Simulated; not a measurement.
# Fe6I2, r2SCAN: a self-consistent calculation at fixed positions

Program: an electronic-structure code (development build), plane waves with its own PAW datasets. The cell is a known structure type with other elements put in, at an estimated volume. It was generated, and needn't be a real material.

## Input

Lengths are in Å, energies in eV and positions fractional. Keys for the starting density, mixing and convergence are left out.

```yaml
crystal:
  lattice:
    - [5.780162, 0.0, 0.0]
    - [-2.890081, 5.005771, 0.0]
    - [0.0, 0.0, 5.401257]
  atoms:
    - { symbol: Fe, position: [0.0, 0.3333, 0.25] }
    - { symbol: Fe, position: [0.6667, 0.6667, 0.25] }
    - { symbol: Fe, position: [0.3333, 0.0, 0.25] }
    - { symbol: Fe, position: [0.6667, 0.0, 0.75] }
    - { symbol: Fe, position: [0.3333, 0.3333, 0.75] }
    - { symbol: Fe, position: [0.0, 0.6667, 0.75] }
    - { symbol: I, position: [0.0, 0.0, 0.0] }
    - { symbol: I, position: [0.3333, 0.6667, 0.5] }
kpoints:
  mp_grid: { grid: [4, 4, 4], shift: [0.0, 0.0, 0.0] }
magnetization:
  spin_polarized: false
scf:
  occupations: { method: methfessel_paxton, width: 0.1036 }
  lower_state_search: "off"
hamiltonian:
  pseudopotentials: { kind: paw }
  xc: r2scan
basis:
  ecutwfc: 500
```

## Result

- Free energy: -41949.4176 eV per cell, -5243.6772 eV per atom (its zero depends on the PAW datasets)
- Energy extrapolated to zero smearing: -41949.4200 eV per cell
- Valence electrons: 130
- k-points at the start of the run: 24
- Spin: not polarised

Electrons near each atom are the smooth valence density's integral over a sphere (radii in Å: Fe 1.40, I 1.40). The spheres may overlap, only waves up to 11 Å⁻¹ are summed, and the values aren't ionic charges.

| Atom | Electrons |
|---|---|
| Fe 1 | 15.58 |
| Fe 2 | 15.58 |
| Fe 3 | 15.58 |
| Fe 4 | 15.58 |
| Fe 5 | 15.58 |
| Fe 6 | 15.58 |
| I 7 | 15.72 |
| I 8 | 15.72 |

Long-wave Fourier components of the smooth valence density, as its integral over the cell times exp(-iG·r), in electrons:

| h k l | d, Å | Re | Im |
|---|---|---|---|
| 0 1 0 | 5.006 | 6.83 | 11.8 |
| 1 0 0 | 5.006 | 6.83 | -11.8 |
| 1 -1 0 | 5.006 | 6.83 | 11.8 |
| 0 1 1 | 3.671 | 17.4 | -10.1 |
| 0 1 -1 | 3.671 | 17.4 | -10.1 |
| 1 0 1 | 3.671 | 17.4 | 10.1 |
| 1 0 -1 | 3.671 | 17.4 | 10.1 |
| 1 -1 1 | 3.671 | 17.4 | -10.1 |
| 1 -1 -1 | 3.671 | 17.4 | -10.1 |
| 1 1 0 | 2.890 | -14.1 | 0.00 |
| 1 -2 0 | 2.890 | -14.1 | 0.01 |
| 2 -1 0 | 2.890 | -14.1 | 0.01 |
| 0 0 2 | 2.701 | -46.1 | 0.00 |
| 1 1 1 | 2.548 | -53.6 | 0.00 |

This state isn't known to be the ground state.
